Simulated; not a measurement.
# Ge2O6Li4, r2SCAN with spin-orbit coupling: a self-consistent calculation at fixed positions

Program: an electronic-structure code (development build), plane waves with its own PAW datasets. The cell matches entry 8103600 of the Crystallography Open Database, at 1.013 times its volume per atom.

## Input

Lengths are in Å, energies in eV and positions fractional. Keys for the starting density, mixing and convergence are left out.

```yaml
crystal:
  lattice:
    - [0.0, 5.504563, 0.0]
    - [4.837708, -2.752281, 0.0]
    - [0.0, 0.0, -4.86382]
  atoms:
    - { symbol: Ge, position: [0.1782, 0.0, 0.5] }
    - { symbol: Ge, position: [0.8218, 0.0, 0.0] }
    - { symbol: O, position: [0.1315, 0.0, 0.1297] }
    - { symbol: O, position: [0.8685, 0.0, 0.6297] }
    - { symbol: Li, position: [0.5198, 0.3516, 0.9847] }
    - { symbol: Li, position: [0.4802, 0.6484, 0.4847] }
    - { symbol: Li, position: [0.1682, 0.6484, 0.9847] }
    - { symbol: Li, position: [0.8318, 0.3516, 0.4847] }
    - { symbol: O, position: [0.4695, 0.3044, 0.5914] }
    - { symbol: O, position: [0.5305, 0.6956, 0.0914] }
    - { symbol: O, position: [0.1651, 0.6956, 0.5914] }
    - { symbol: O, position: [0.8349, 0.3044, 0.0914] }
kpoints:
  mp_grid: { grid: [4, 4, 4], shift: [0.0, 0.0, 0.5] }
magnetization:
  noncollinear: true
  spin_orbit: true
scf:
  occupations: { method: fermi_dirac }
hamiltonian:
  pseudopotentials: { kind: paw_fr }
  xc: r2scan
basis:
  ecutwfc: 500
```

## Result

- Free energy: -12842.1196 eV per cell, -1070.1766 eV per atom (its zero depends on the PAW datasets)
- Energy extrapolated to zero smearing: -12842.1196 eV per cell
- Valence electrons: 76
- k-points at the start of the run: 14
- Spin: spinor wavefunctions, with every site's spin moment under 0.01 μB

Electrons near each atom are the smooth valence density's integral over a sphere (radii in Å: Ge 1.40, O 0.95, Li 1.40). The spheres may overlap, only waves up to 11 Å⁻¹ are summed, and the values aren't ionic charges.

| Atom | Electrons |
|---|---|
| Ge 1 | 14.94 |
| Ge 2 | 14.94 |
| O 3 | 5.82 |
| O 4 | 5.82 |
| Li 5 | 3.54 |
| Li 6 | 3.54 |
| Li 7 | 3.54 |
| Li 8 | 3.54 |
| O 9 | 5.81 |
| O 10 | 5.81 |
| O 11 | 5.81 |
| O 12 | 5.81 |

Long-wave Fourier components of the smooth valence density, as its integral over the cell times exp(-iG·r), in electrons:

| h k l | d, Å | Re | Im |
|---|---|---|---|
| 0 1 0 | 4.838 | 21.0 | 0.00 |
| 1 0 0 | 4.785 | 9.82 | 0.00 |
| 1 -1 0 | 4.785 | 9.82 | 0.00 |
| 1 0 1 | 3.411 | 0.75 | 19.0 |
| 1 0 -1 | 3.411 | -0.75 | 19.0 |
| 1 -1 1 | 3.411 | 0.75 | 19.0 |
| 1 -1 -1 | 3.411 | -0.75 | 19.0 |
| 1 1 0 | 2.783 | 24.7 | 0.00 |
| 1 -2 0 | 2.783 | 24.7 | 0.00 |
| 2 -1 0 | 2.752 | -26.2 | 0.00 |
| 0 0 2 | 2.432 | 29.3 | -20.6 |
| 0 2 0 | 2.419 | 10.3 | 0.00 |
| 1 1 1 | 2.415 | -12.0 | 5.32 |
| 1 1 -1 | 2.415 | 12.0 | 5.32 |

This state isn't known to be the ground state.
